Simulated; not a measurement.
# B2C4N2InAs, PBE: a self-consistent calculation at fixed positions

Program: an electronic-structure code (development build), plane waves with its own PAW datasets. The cell is a stack of two films. It was generated, and needn't be a real material.

## Input

Lengths are in Å, energies in eV and positions fractional. Keys for the starting density, mixing and convergence are left out.

```yaml
crystal:
  lattice:
    - [4.014363, 0.037252, -0.031609]
    - [-0.03711, -3.88468, -0.027012]
    - [-0.05652, 0.048486, 6.915758]
  atoms:
    - { symbol: B, position: [0.999898, 0.108818, 0.065545] }
    - { symbol: B, position: [0.03104, 0.63464, 0.255689] }
    - { symbol: C, position: [0.73719, 0.905775, 0.156206] }
    - { symbol: C, position: [0.767877, 0.336644, 0.376111] }
    - { symbol: C, position: [0.493556, 0.59824, 0.059726] }
    - { symbol: C, position: [0.500714, 0.121306, 0.261741] }
    - { symbol: "N", position: [0.252485, 0.383331, 0.158045] }
    - { symbol: "N", position: [0.322754, 0.832396, 0.374942] }
    - { symbol: In, position: [0.262927, 0.788236, 0.611154] }
    - { symbol: As, position: [0.758912, 0.788784, 0.856619] }
kpoints:
  mp_grid: { grid: [5, 5, 3], shift: [0.5, 0.5, 0.5] }
magnetization:
  spin_polarized: false
scf:
  occupations: { method: fermi_dirac }
  lower_state_search: "off"
hamiltonian:
  pseudopotentials: { kind: paw }
  xc: pbe
basis:
  ecutwfc: 420
```

## Result

- Free energy: -12521.8983 eV per cell, -1252.1898 eV per atom (its zero depends on the PAW datasets)
- Energy extrapolated to zero smearing: -12521.8404 eV per cell
- Valence electrons: 60
- k-points at the start of the run: 38
- Spin: not polarised

Electrons near each atom are the smooth valence density's integral over a sphere (radii in Å: B 1.15, C 1.06, N 1.02, In 1.40, As 1.40). The spheres may overlap, only waves up to 11 Å⁻¹ are summed, and the values aren't ionic charges.

| Atom | Electrons |
|---|---|
| B 1 | 3.53 |
| B 2 | 3.83 |
| C 3 | 4.63 |
| C 4 | 3.73 |
| C 5 | 4.17 |
| C 6 | 4.53 |
| N 7 | 5.46 |
| N 8 | 5.47 |
| In 9 | 12.31 |
| As 10 | 14.49 |

Long-wave Fourier components of the smooth valence density, as its integral over the cell times exp(-iG·r), in electrons:

| h k l | d, Å | Re | Im |
|---|---|---|---|
| 0 0 1 | 6.915 | 3.63 | -2.87 |
| 1 0 0 | 4.013 | -3.80 | 0.47 |
| 0 1 0 | 3.884 | 4.87 | 20.0 |
| 1 0 -1 | 3.496 | 5.66 | 10.6 |
| 0 0 2 | 3.457 | -4.49 | 0.71 |
| 1 0 1 | 3.447 | -3.91 | 15.5 |
| 0 1 -1 | 3.407 | 12.6 | -3.12 |
| 0 1 1 | 3.366 | -15.2 | 2.67 |
| 1 -1 0 | 2.818 | 0.34 | 3.75 |
| 1 1 0 | 2.765 | -1.51 | 1.09 |
| 1 0 -2 | 2.641 | 15.3 | -3.09 |
| 1 -1 -1 | 2.611 | 17.2 | 1.61 |
| 1 -1 1 | 2.608 | 18.5 | 11.4 |
| 0 1 -2 | 2.601 | 2.47 | -1.87 |

This state isn't known to be the ground state.
